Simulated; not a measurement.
# Tb4Sn2S10, a composed functional: a self-consistent calculation at fixed positions

Program: an electronic-structure code (development build), plane waves with its own PAW datasets. The cell is strained, with displaced atoms. It was generated, and needn't be a real material.

## Input

Lengths are in Å, energies in eV and positions fractional. Keys for the starting density, mixing and convergence are left out.

```yaml
crystal:
  lattice:
    - [8.079314, -0.03168, -0.075836]
    - [-0.046167, 11.208038, 0.057631]
    - [-0.037398, 0.019502, 3.800271]
  atoms:
    - { symbol: Tb, position: [0.466615, 0.168684, 0.501276] }
    - { symbol: Tb, position: [0.528339, 0.829361, 0.492849] }
    - { symbol: Tb, position: [0.978593, 0.326114, 0.477381] }
    - { symbol: Tb, position: [0.038188, 0.668243, 0.518838] }
    - { symbol: Sn, position: [0.004017, 0.001919, 0.975244] }
    - { symbol: Sn, position: [0.506804, 0.50588, 0.985556] }
    - { symbol: S, position: [0.836711, 0.091513, 0.51029] }
    - { symbol: S, position: [0.170827, 0.90007, 0.516419] }
    - { symbol: S, position: [0.322598, 0.410835, 0.513668] }
    - { symbol: S, position: [0.683039, 0.583109, 0.487979] }
    - { symbol: S, position: [0.175264, 0.198047, 0.984007] }
    - { symbol: S, position: [0.832605, 0.80496, 0.969919] }
    - { symbol: S, position: [0.665593, 0.302855, 0.009406] }
    - { symbol: S, position: [0.322702, 0.694993, 0.00992] }
    - { symbol: S, position: [0.502662, 0.999519, 0.02183] }
    - { symbol: S, position: [0.980552, 0.493444, 0.99285] }
kpoints:
  mp_grid: { grid: [3, 2, 5], shift: [0.5, 0.0, 0.0] }
magnetization:
  spin_polarized: false
scf:
  occupations: { method: fermi_dirac, width: 0.057 }
  lower_state_search: "off"
hamiltonian:
  pseudopotentials: { kind: paw }
  xc: { exchange: { b88: 0.22, rpw86: 0.78 }, correlation: pbe }
basis:
  ecutwfc: 420
```

## Result

- Free energy: -61276.0610 eV per cell, -3829.7538 eV per atom (its zero depends on the PAW datasets)
- Energy extrapolated to zero smearing: -61275.9232 eV per cell
- Valence electrons: 164
- k-points at the start of the run: 16
- Spin: not polarised

Electrons near each atom are the smooth valence density's integral over a sphere (radii in Å: Tb 1.40, Sn 1.40, S 1.32). The spheres may overlap, only waves up to 11 Å⁻¹ are summed, and the values aren't ionic charges.

| Atom | Electrons |
|---|---|
| Tb 1 | 16.77 |
| Tb 2 | 16.77 |
| Tb 3 | 16.81 |
| Tb 4 | 16.77 |
| Sn 5 | 12.26 |
| Sn 6 | 12.22 |
| S 7 | 5.38 |
| S 8 | 5.35 |
| S 9 | 5.32 |
| S 10 | 5.36 |
| S 11 | 5.35 |
| S 12 | 5.32 |
| S 13 | 5.31 |
| S 14 | 5.34 |
| S 15 | 5.45 |
| S 16 | 5.43 |

Long-wave Fourier components of the smooth valence density, as the integral over the cell of the density times exp(-iG·r), in electrons:

| h k l | d, Å | Re | Im |
|---|---|---|---|
| 0 1 0 | 11.207 | -0.10 | -0.09 |
| 1 0 0 | 8.078 | 0.77 | -1.73 |
| 1 -1 0 | 6.578 | -6.30 | 0.20 |
| 1 1 0 | 6.529 | -6.16 | -1.54 |
| 0 2 0 | 5.604 | -8.80 | -1.07 |
| 1 -2 0 | 4.621 | 4.54 | 2.03 |
| 1 2 0 | 4.587 | -5.80 | 2.86 |
| 2 0 0 | 4.039 | 61.9 | -2.18 |
| 2 -1 0 | 3.809 | -11.1 | 2.62 |
| 0 0 1 | 3.800 | -27.5 | 2.48 |
| 2 1 0 | 3.790 | 13.7 | 0.46 |
| 0 3 0 | 3.736 | -1.24 | 1.38 |
| 0 1 1 | 3.610 | -2.64 | 0.84 |
| 0 1 -1 | 3.587 | 2.23 | -0.66 |

This state isn't known to be the ground state. Spin polarisation was switched off, and a magnetic state may lie much lower.
